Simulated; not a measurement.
# Se4Nb2Na2, PBEsol: a self-consistent calculation at fixed positions

Program: an electronic-structure code (development build), plane waves with its own PAW datasets. The cell matches entry 1538426 of the Crystallography Open Database, at 1.000 times its volume per atom.

## Input

Lengths are in Å, energies in eV and positions fractional. Keys for the starting density, mixing and convergence are left out.

```yaml
crystal:
  lattice:
    - [1.738036, 3.010362, 0.0]
    - [-1.738036, 3.010362, 0.0]
    - [0.0, 0.0, 15.366316]
  atoms:
    - { symbol: Se, position: [0.3333, 0.3334, 0.141] }
    - { symbol: Se, position: [0.6666, 0.6667, 0.641] }
    - { symbol: Se, position: [0.3333, 0.3334, 0.359] }
    - { symbol: Se, position: [0.6667, 0.6667, 0.859] }
    - { symbol: Nb, position: [0.0, 0.0, 0.25], spin: 1, spin_axis: [-0.61174, -0.7773, 0.1469] }
    - { symbol: Nb, position: [0.0, 0.0, 0.75], spin: 1, spin_axis: [0.98581, -0.10806, -0.12844] }
    - { symbol: Na, position: [0.0, 0.0, 0.0] }
    - { symbol: Na, position: [0.0, 0.0, 0.5] }
kpoints:
  mp_grid: { grid: [6, 6, 2], shift: [0.0, 0.0, 0.5] }
magnetization:
  noncollinear: true
  spin_orbit: false
scf:
  occupations: { method: fermi_dirac }
hamiltonian:
  pseudopotentials: { kind: paw }
  xc: pbesol
basis:
  ecutwfc: 420
```

## Result

- Free energy: -33647.8633 eV per cell, -4205.9829 eV per atom (its zero depends on the PAW datasets)
- Energy extrapolated to zero smearing: -33647.8566 eV per cell
- Valence electrons: 108
- k-points at the start of the run: 21
- Spin: spinor wavefunctions, with every site's spin moment under 0.01 μB

Electrons near each atom are the smooth valence density's integral over a sphere (radii in Å: Se 1.40, Nb 1.40, Na 1.40). The spheres may overlap, only waves up to 11 Å⁻¹ are summed, and the values aren't ionic charges.

| Atom | Electrons |
|---|---|
| Se 1 | 15.21 |
| Se 2 | 15.21 |
| Se 3 | 15.21 |
| Se 4 | 15.21 |
| Nb 5 | 11.42 |
| Nb 6 | 11.42 |
| Na 7 | 8.28 |
| Na 8 | 8.28 |

Long-wave Fourier components of the smooth valence density, as its integral over the cell times exp(-iG·r), in electrons:

| h k l | d, Å | Re | Im |
|---|---|---|---|
| 0 0 2 | 7.683 | -18.4 | 0.00 |
| 0 0 4 | 3.842 | -14.6 | 0.00 |
| 0 1 0 | 3.010 | 5.04 | 0.01 |
| 1 0 0 | 3.010 | 5.05 | 0.00 |
| 1 1 0 | 3.010 | 5.05 | 0.00 |
| 0 1 1 | 2.954 | -28.9 | 0.01 |
| 0 1 -1 | 2.954 | 28.9 | -0.01 |
| 1 0 1 | 2.954 | -28.9 | 0.00 |
| 1 0 -1 | 2.954 | 28.9 | 0.01 |
| 1 1 1 | 2.954 | 28.9 | 0.00 |
| 1 1 -1 | 2.954 | -28.9 | 0.01 |
| 0 1 2 | 2.803 | 4.62 | 0.00 |
| 0 1 -2 | 2.803 | 4.62 | 0.00 |
| 1 0 2 | 2.803 | 4.62 | 0.01 |

This state isn't known to be the ground state.
